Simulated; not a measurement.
# Br6Ir2, r2SCAN: a self-consistent calculation at fixed positions

Program: an electronic-structure code (development build), plane waves with its own PAW datasets. The cell matches entry 1527188 of the Crystallography Open Database, at 1.045 times its volume per atom.

## Input

Lengths are in Å, energies in eV and positions fractional. Keys for the starting density, mixing and convergence are left out.

```yaml
crystal:
  lattice:
    - [3.19662071, 5.57125323, 0.0]
    - [3.19662071, -5.57125323, 0.0]
    - [2.06277427, 0.0, -6.09418994]
  atoms:
    - { symbol: Br, position: [0.419, 0.075, 0.228] }
    - { symbol: Br, position: [0.925, 0.581, 0.772] }
    - { symbol: Br, position: [0.581, 0.925, 0.772] }
    - { symbol: Br, position: [0.075, 0.419, 0.228] }
    - { symbol: Ir, position: [0.167, 0.833, 0.0] }
    - { symbol: Ir, position: [0.833, 0.167, 0.0] }
    - { symbol: Br, position: [0.233, 0.233, 0.774] }
    - { symbol: Br, position: [0.767, 0.767, 0.226] }
kpoints:
  mp_grid: { grid: [4, 4, 3], shift: [0.5, 0.5, 0.0] }
magnetization:
  spin_polarized: false
scf:
  occupations: { method: fermi_dirac }
  lower_state_search: "off"
hamiltonian:
  pseudopotentials: { kind: paw }
  xc: r2scan
basis:
  ecutwfc: 500
```

## Result

- Free energy: -40657.8287 eV per cell, -5082.2286 eV per atom (its zero depends on the PAW datasets)
- Energy extrapolated to zero smearing: -40657.8286 eV per cell
- Valence electrons: 76
- k-points at the start of the run: 16
- Spin: not polarised

Electrons near each atom are the smooth valence density's integral over a sphere (radii in Å: Br 1.40, Ir 1.40). The spheres may overlap, only waves up to 11 Å⁻¹ are summed, and the values aren't ionic charges.

| Atom | Electrons |
|---|---|
| Br 1 | 6.15 |
| Br 2 | 6.15 |
| Br 3 | 6.15 |
| Br 4 | 6.15 |
| Ir 5 | 15.93 |
| Ir 6 | 15.93 |
| Br 7 | 6.12 |
| Br 8 | 6.12 |

Long-wave Fourier components of the smooth valence density, as its integral over the cell times exp(-iG·r), in electrons:

| h k l | d, Å | Re | Im |
|---|---|---|---|
| 0 0 1 | 6.094 | 34.2 | 0.00 |
| 1 -1 0 | 5.571 | -15.6 | 0.00 |
| 1 0 0 | 5.321 | 15.3 | 0.00 |
| 0 1 0 | 5.321 | 15.3 | 0.00 |
| 1 0 1 | 4.721 | 13.9 | 0.00 |
| 0 1 1 | 4.721 | 13.9 | 0.00 |
| 1 -1 1 | 4.112 | -12.5 | 0.00 |
| 1 -1 -1 | 4.112 | -12.5 | 0.00 |
| 1 0 -1 | 3.544 | 11.0 | 0.00 |
| 0 1 -1 | 3.544 | 11.0 | 0.00 |
| 2 -1 0 | 3.166 | -20.5 | 0.00 |
| 1 -2 0 | 3.166 | -20.5 | 0.00 |
| 1 1 1 | 3.143 | 19.0 | 0.00 |
| 0 0 2 | 3.047 | 3.56 | 0.00 |

This state isn't known to be the ground state.
